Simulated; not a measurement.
# Te4CdAl2, BLYP: a self-consistent calculation at fixed positions

Program: an electronic-structure code (development build), plane waves with its own PAW datasets. The cell matches entry 1537370 of the Crystallography Open Database, at 0.996 times its volume per atom.

## Input

Lengths are in Å, energies in eV and positions fractional. Keys for the starting density, mixing and convergence are left out.

```yaml
crystal:
  lattice:
    - [0.0, 6.002769, 0.0]
    - [6.002769, 0.0, 0.0]
    - [3.001385, 3.001385, -6.096641]
  atoms:
    - { symbol: Te, position: [0.375, 0.375, 0.75] }
    - { symbol: Te, position: [0.625, 0.125, 0.25] }
    - { symbol: Te, position: [0.875, 0.875, 0.75] }
    - { symbol: Te, position: [0.125, 0.625, 0.25] }
    - { symbol: Cd, position: [0.0, 0.0, 0.0] }
    - { symbol: Al, position: [0.75, 0.25, 0.5] }
    - { symbol: Al, position: [0.5, 0.5, 0.0] }
kpoints:
  mp_grid: { grid: [4, 4, 3], shift: [0.5, 0.5, 0.5] }
magnetization:
  spin_polarized: false
scf:
  occupations: { method: cold, width: 0.0463 }
  lower_state_search: "off"
hamiltonian:
  pseudopotentials: { kind: paw }
  xc: blyp
basis:
  ecutwfc: 420
```

## Result

- Free energy: -37342.9505 eV per cell, -5334.7072 eV per atom (its zero depends on the PAW datasets)
- Energy extrapolated to zero smearing: -37342.9505 eV per cell
- Valence electrons: 90
- k-points at the start of the run: 24
- Spin: not polarised

Electrons near each atom are the smooth valence density's integral over a sphere (radii in Å: Te 1.40, Cd 1.40, Al 1.40). The spheres may overlap, only waves up to 11 Å⁻¹ are summed, and the values aren't ionic charges.

| Atom | Electrons |
|---|---|
| Te 1 | 14.30 |
| Te 2 | 14.30 |
| Te 3 | 14.30 |
| Te 4 | 14.30 |
| Cd 5 | 19.05 |
| Al 6 | 2.12 |
| Al 7 | 2.12 |

Long-wave Fourier components of the smooth valence density, as its integral over the cell times exp(-iG·r), in electrons:

| h k l | d, Å | Re | Im |
|---|---|---|---|
| 0 0 1 | 6.097 | 17.8 | 0.00 |
| 0 1 1 | 5.386 | 15.6 | 1.65 |
| 1 0 1 | 5.386 | 15.6 | -1.65 |
| 0 1 0 | 5.386 | 15.6 | -1.65 |
| 1 0 0 | 5.386 | 15.6 | 1.65 |
| 1 1 1 | 4.245 | 15.9 | 0.00 |
| 1 -1 0 | 4.245 | 15.9 | 0.00 |
| 1 1 2 | 3.483 | 16.4 | -42.6 |
| 1 1 0 | 3.483 | 16.4 | 42.6 |
| 1 -1 1 | 3.483 | 16.4 | 42.6 |
| 1 -1 -1 | 3.483 | 16.4 | -42.6 |
| 0 1 2 | 3.365 | 13.8 | -0.57 |
| 0 1 -1 | 3.365 | 13.8 | 0.57 |
| 1 0 2 | 3.365 | 13.8 | 0.57 |

This state isn't known to be the ground state.
